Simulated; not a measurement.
# Ca2Ir2O6F, revPBE: a self-consistent calculation at fixed positions

Program: an electronic-structure code (development build), plane waves with its own PAW datasets. The cell is a crystal's, with a point defect. It was generated, and needn't be a real material.

## Input

Lengths are in Å, energies in eV and positions fractional. Keys for the starting density, mixing and convergence are left out.

```yaml
crystal:
  lattice:
    - [3.223997, -0.010921, -0.00537]
    - [1.629164, -5.106512, 0.028921]
    - [0.012475, 0.046711, -7.655867]
  atoms:
    - { symbol: Ca, position: [0.181512, 0.565257, 0.763834] }
    - { symbol: Ca, position: [0.767279, 0.523616, 0.268529] }
    - { symbol: Ir, position: [0.02498, 0.983409, 0.994515] }
    - { symbol: Ir, position: [0.989617, 0.958691, 0.506321] }
    - { symbol: O, position: [0.922512, 0.165854, 0.773071] }
    - { symbol: O, position: [0.096226, 0.840255, 0.264622] }
    - { symbol: O, position: [0.629359, 0.768591, 0.967515] }
    - { symbol: O, position: [0.346035, 0.24676, 0.463114] }
    - { symbol: O, position: [0.403596, 0.210013, 0.055577] }
    - { symbol: O, position: [0.70947, 0.718409, 0.555641] }
    - { symbol: F, position: [0.591314, 0.892562, 0.757312] }
kpoints:
  mp_grid: { grid: [6, 4, 3], shift: [0.0, 0.5, 0.5] }
magnetization:
  spin_polarized: false
scf:
  occupations: { method: gaussian, width: 0.2062 }
  lower_state_search: "off"
hamiltonian:
  pseudopotentials: { kind: paw }
  xc: revpbe
basis:
  ecutwfc: 420
```

## Result

- Free energy: -31743.1914 eV per cell, -2885.7447 eV per atom (its zero depends on the PAW datasets)
- Energy extrapolated to zero smearing: -31743.0961 eV per cell
- Valence electrons: 97
- k-points at the start of the run: 36
- Spin: not polarised

Electrons near each atom are the smooth valence density's integral over a sphere (radii in Å: Ca 1.40, Ir 1.40, O 0.95, F 0.96). The spheres may overlap, only waves up to 11 Å⁻¹ are summed, and the values aren't ionic charges.

| Atom | Electrons |
|---|---|
| Ca 1 | 8.75 |
| Ca 2 | 8.55 |
| Ir 3 | 16.52 |
| Ir 4 | 16.26 |
| O 5 | 5.64 |
| O 6 | 5.72 |
| O 7 | 5.79 |
| O 8 | 5.55 |
| O 9 | 5.66 |
| O 10 | 5.78 |
| F 11 | 6.85 |

Long-wave Fourier components of the smooth valence density, as its integral over the cell times exp(-iG·r), in electrons:

| h k l | d, Å | Re | Im |
|---|---|---|---|
| 0 0 1 | 7.655 | 0.36 | 7.72 |
| 0 1 0 | 5.101 | 23.8 | 13.0 |
| 0 1 -1 | 4.269 | 6.28 | -7.35 |
| 0 1 1 | 4.221 | 0.94 | 3.20 |
| 0 0 2 | 3.828 | 11.4 | 3.31 |
| 1 1 0 | 3.080 | 5.62 | 2.61 |
| 0 1 -2 | 3.080 | 22.2 | -2.11 |
| 1 0 0 | 3.068 | 15.5 | 3.26 |
| 0 1 2 | 3.044 | 21.7 | -3.59 |
| 1 1 -1 | 2.858 | 4.85 | 0.36 |
| 1 1 1 | 2.857 | -2.26 | -7.00 |
| 1 0 1 | 2.855 | -3.45 | -3.10 |
| 1 0 -1 | 2.841 | -2.02 | -1.24 |
| 0 0 3 | 2.552 | -0.63 | -3.20 |

This state isn't known to be the ground state.
